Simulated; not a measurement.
# Hg2In4S8, a composed functional: a self-consistent calculation at fixed positions

Program: an electronic-structure code (development build), plane waves with its own PAW datasets. The cell is strained, with displaced atoms. It was generated, and needn't be a real material.

## Input

Lengths are in Å, energies in eV and positions fractional. Keys for the starting density, mixing and convergence are left out.

```yaml
crystal:
  lattice:
    - [-0.01675, 5.361798, 5.261568]
    - [5.253382, 0.006222, 5.238596]
    - [5.261165, 5.346608, -0.001561]
  atoms:
    - { symbol: Hg, position: [0.005278, 0.017299, 0.986048] }
    - { symbol: Hg, position: [0.277598, 0.242252, 0.184726] }
    - { symbol: In, position: [0.625777, 0.634426, 0.630267] }
    - { symbol: In, position: [0.130367, 0.638055, 0.610533] }
    - { symbol: In, position: [0.61329, 0.619558, 0.11437] }
    - { symbol: In, position: [0.625092, 0.150044, 0.620268] }
    - { symbol: S, position: [0.363687, 0.39411, 0.394601] }
    - { symbol: S, position: [0.378054, 0.863894, 0.901877] }
    - { symbol: S, position: [0.355358, 0.411864, 0.850425] }
    - { symbol: S, position: [0.850795, 0.422666, 0.846691] }
    - { symbol: S, position: [0.838316, 0.419283, 0.370197] }
    - { symbol: S, position: [0.864712, 0.866521, 0.856723] }
    - { symbol: S, position: [0.364749, 0.852563, 0.397852] }
    - { symbol: S, position: [0.84161, 0.88388, 0.40568] }
kpoints:
  mp_grid: { grid: [3, 3, 3], shift: [0.0, 0.0, 0.0] }
magnetization:
  spin_polarized: false
scf:
  occupations: { method: fermi_dirac, width: 0.0233 }
  lower_state_search: "off"
hamiltonian:
  pseudopotentials: { kind: paw }
  xc:
    exchange: { pbe: { weight: 1.0, kappa: 1.138, mu: 0.2258 } }
    correlation: lyp
basis:
  ecutwfc: 420
```

## Result

- Free energy: -57308.7567 eV per cell, -4093.4826 eV per atom (its zero depends on the PAW datasets)
- Energy extrapolated to zero smearing: -57308.7567 eV per cell
- Valence electrons: 140
- k-points at the start of the run: 14
- Spin: not polarised

Electrons near each atom are the smooth valence density's integral over a sphere (radii in Å: Hg 1.40, In 1.40, S 1.32). The spheres may overlap, only waves up to 11 Å⁻¹ are summed, and the values aren't ionic charges.

| Atom | Electrons |
|---|---|
| Hg 1 | 18.72 |
| Hg 2 | 18.88 |
| In 3 | 11.64 |
| In 4 | 11.70 |
| In 5 | 11.61 |
| In 6 | 11.49 |
| S 7 | 5.47 |
| S 8 | 5.57 |
| S 9 | 5.86 |
| S 10 | 5.58 |
| S 11 | 5.44 |
| S 12 | 5.45 |
| S 13 | 5.53 |
| S 14 | 5.48 |

Long-wave Fourier components of the smooth valence density, as the integral over the cell of the density times exp(-iG·r), in electrons:

| h k l | d, Å | Re | Im |
|---|---|---|---|
| 1 0 0 | 6.128 | -3.48 | -1.77 |
| 0 0 1 | 6.105 | 6.14 | 3.24 |
| 1 1 1 | 6.102 | -4.08 | -2.69 |
| 0 1 0 | 6.092 | -1.29 | 0.20 |
| 1 0 1 | 5.351 | -1.75 | -3.07 |
| 0 1 1 | 5.266 | 1.04 | -7.95 |
| 1 1 0 | 5.251 | 3.03 | -0.36 |
| 1 -1 0 | 3.756 | 29.2 | -2.92 |
| 2 1 1 | 3.755 | 28.6 | 4.20 |
| 1 1 2 | 3.750 | 26.2 | 7.97 |
| 0 1 -1 | 3.740 | 28.3 | -6.74 |
| 1 0 -1 | 3.727 | 26.7 | -10.1 |
| 1 2 1 | 3.709 | 28.3 | 5.19 |
| 2 0 1 | 3.223 | 24.7 | 23.1 |

This state isn't known to be the ground state.
